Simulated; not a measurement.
# SbAu2Pb, ωPBEh: a self-consistent calculation at fixed positions

Program: an electronic-structure code (development build), plane waves with its own PAW datasets. The cell is a known structure type with other elements put in, at an estimated volume, with no exact symmetry. It was generated, and needn't be a real material.

## Input

Lengths are in Å, energies in eV and positions fractional. Keys for the starting density, mixing and convergence are left out.

```yaml
crystal:
  lattice:
    - [0.11145061, 3.74359945, 3.78911142]
    - [3.67397658, 0.09049171, 3.81007033]
    - [3.67102091, 3.76160368, 0.09344739]
  atoms:
    - { symbol: Sb, position: [0.497589, 0.507181, 0.520139] }
    - { symbol: Au, position: [0.244648, 0.26361, 0.243169] }
    - { symbol: Au, position: [0.752153, 0.74332, 0.747392] }
    - { symbol: Pb, position: [0.019666, 0.98709, 0.004514] }
kpoints:
  mp_grid: { grid: [3, 3, 3], shift: [0, 0, 0] }
magnetization:
  spin_polarized: false
scf:
  occupations: { method: fermi_dirac }
hamiltonian:
  pseudopotentials: { kind: paw }
  xc: wpbeh
basis:
  ecutwfc: 420
```

## Result

The hybrid ran on the mesh above. Its free energy and density were then corrected to a 4×4×4 mesh, by adding the change that a PBE run showed between the two meshes.

- Free energy: -44664.4034 eV per cell, -11166.1009 eV per atom (its zero depends on the PAW datasets)
- Valence electrons: 67
- k-points at the start of the run: 14
- Spin: not polarised

Electrons near each atom are the smooth valence density's integral over a sphere (radii in Å: Sb 1.40, Au 1.40, Pb 1.40). The spheres may overlap, only waves up to 11 Å⁻¹ are summed, and the values aren't ionic charges.

| Atom | Electrons |
|---|---|
| Sb 1 | 12.88 |
| Au 2 | 17.73 |
| Au 3 | 17.72 |
| Pb 4 | 11.87 |

Long-wave Fourier components of the smooth valence density, as its integral over the cell times exp(-iG·r), in electrons:

| h k l | d, Å | Re | Im |
|---|---|---|---|
| 1 1 1 | 4.376 | -0.36 | 1.07 |
| 0 1 0 | 4.235 | -3.20 | 1.34 |
| 0 0 1 | 4.232 | -0.82 | 1.14 |
| 1 0 0 | 4.201 | -0.68 | -1.37 |
| 1 1 0 | 3.751 | -8.26 | -0.37 |
| 1 0 1 | 3.706 | -8.35 | -3.59 |
| 0 1 1 | 3.614 | -8.27 | -1.48 |
| 2 1 1 | 2.661 | 35.1 | -1.77 |
| 1 2 1 | 2.643 | 34.8 | -1.59 |
| 1 1 2 | 2.626 | 34.5 | -1.82 |
| 0 1 -1 | 2.612 | 34.5 | 0.26 |
| 1 0 -1 | 2.564 | 33.8 | 0.10 |
| 1 -1 0 | 2.550 | 33.4 | -0.14 |
| 2 2 1 | 2.290 | -2.56 | 0.65 |

This state isn't known to be the ground state.
